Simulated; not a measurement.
# Sr3OCu, HSE06: a self-consistent calculation at fixed positions

Program: an electronic-structure code (development build), plane waves with its own PAW datasets. The cell is a known structure type with other elements put in, at an estimated volume. It was generated, and needn't be a real material.

## Input

Lengths are in Å, energies in eV and positions fractional. Keys for the starting density, mixing and convergence are left out.

```yaml
crystal:
  lattice:
    - [4.980907, 0.0, 0.0]
    - [0.0, 4.980907, 0.0]
    - [0.0, 0.0, 4.980907]
  atoms:
    - { symbol: Sr, position: [0.0, 0.5, 0.5] }
    - { symbol: Sr, position: [0.5, 0.0, 0.5] }
    - { symbol: Sr, position: [0.5, 0.5, 0.0] }
    - { symbol: O, position: [0.5, 0.5, 0.5] }
    - { symbol: Cu, position: [0.0, 0.0, 0.0], spin: 1.0 }
kpoints:
  mp_grid: { grid: [2, 2, 2], shift: [0, 0, 0] }
magnetization:
  spin_polarized: true
scf:
  occupations: { method: fermi_dirac }
hamiltonian:
  pseudopotentials: { kind: paw }
  xc: hse06
basis:
  ecutwfc: 420
```

## Result

The hybrid ran on the mesh above. Its free energy and density were then corrected to a 4×4×4 mesh, by adding the change that a PBE run showed between the two meshes.

- Free energy: -17833.9195 eV per cell, -3566.7839 eV per atom (its zero depends on the PAW datasets)
- Valence electrons: 55
- k-points at the start of the run: 4
- Spin: collinear
- Total spin moment of the cell: about 0.7 μB

Electrons near each atom are the smooth valence density's integral over a sphere (radii in Å: Sr 1.40, O 0.95, Cu 1.40). The spheres may overlap, only waves up to 11 Å⁻¹ are summed, and the values aren't ionic charges. The spin moments are the program's own, from other spheres that don't overlap.

| Atom | Electrons | Spin moment, μB |
|---|---|---|
| Sr 1 | 8.12 | 0.03 |
| Sr 2 | 8.12 | 0.03 |
| Sr 3 | 8.12 | 0.03 |
| O 4 | 5.73 | -0.01 |
| Cu 5 | 18.26 | 0.12 |

Long-wave Fourier components of the smooth valence density, as its integral over the cell times exp(-iG·r), in electrons:

| h k l | d, Å | Re | Im |
|---|---|---|---|
| 0 0 1 | 4.981 | 4.63 | 0.00 |
| 0 1 0 | 4.981 | 4.63 | 0.00 |
| 1 0 0 | 4.981 | 4.63 | 0.00 |
| 0 1 1 | 3.522 | 15.2 | 0.00 |
| 0 1 -1 | 3.522 | 15.2 | 0.00 |
| 1 0 1 | 3.522 | 15.2 | 0.00 |
| 1 0 -1 | 3.522 | 15.2 | 0.00 |
| 1 1 0 | 3.522 | 15.2 | 0.00 |
| 1 -1 0 | 3.522 | 15.2 | 0.00 |
| 1 1 1 | 2.876 | 22.9 | 0.00 |
| 1 1 -1 | 2.876 | 22.9 | 0.00 |
| 1 -1 1 | 2.876 | 22.9 | 0.00 |
| 1 -1 -1 | 2.876 | 22.9 | 0.00 |
| 0 0 2 | 2.490 | 28.2 | 0.00 |

This state isn't known to be the ground state.
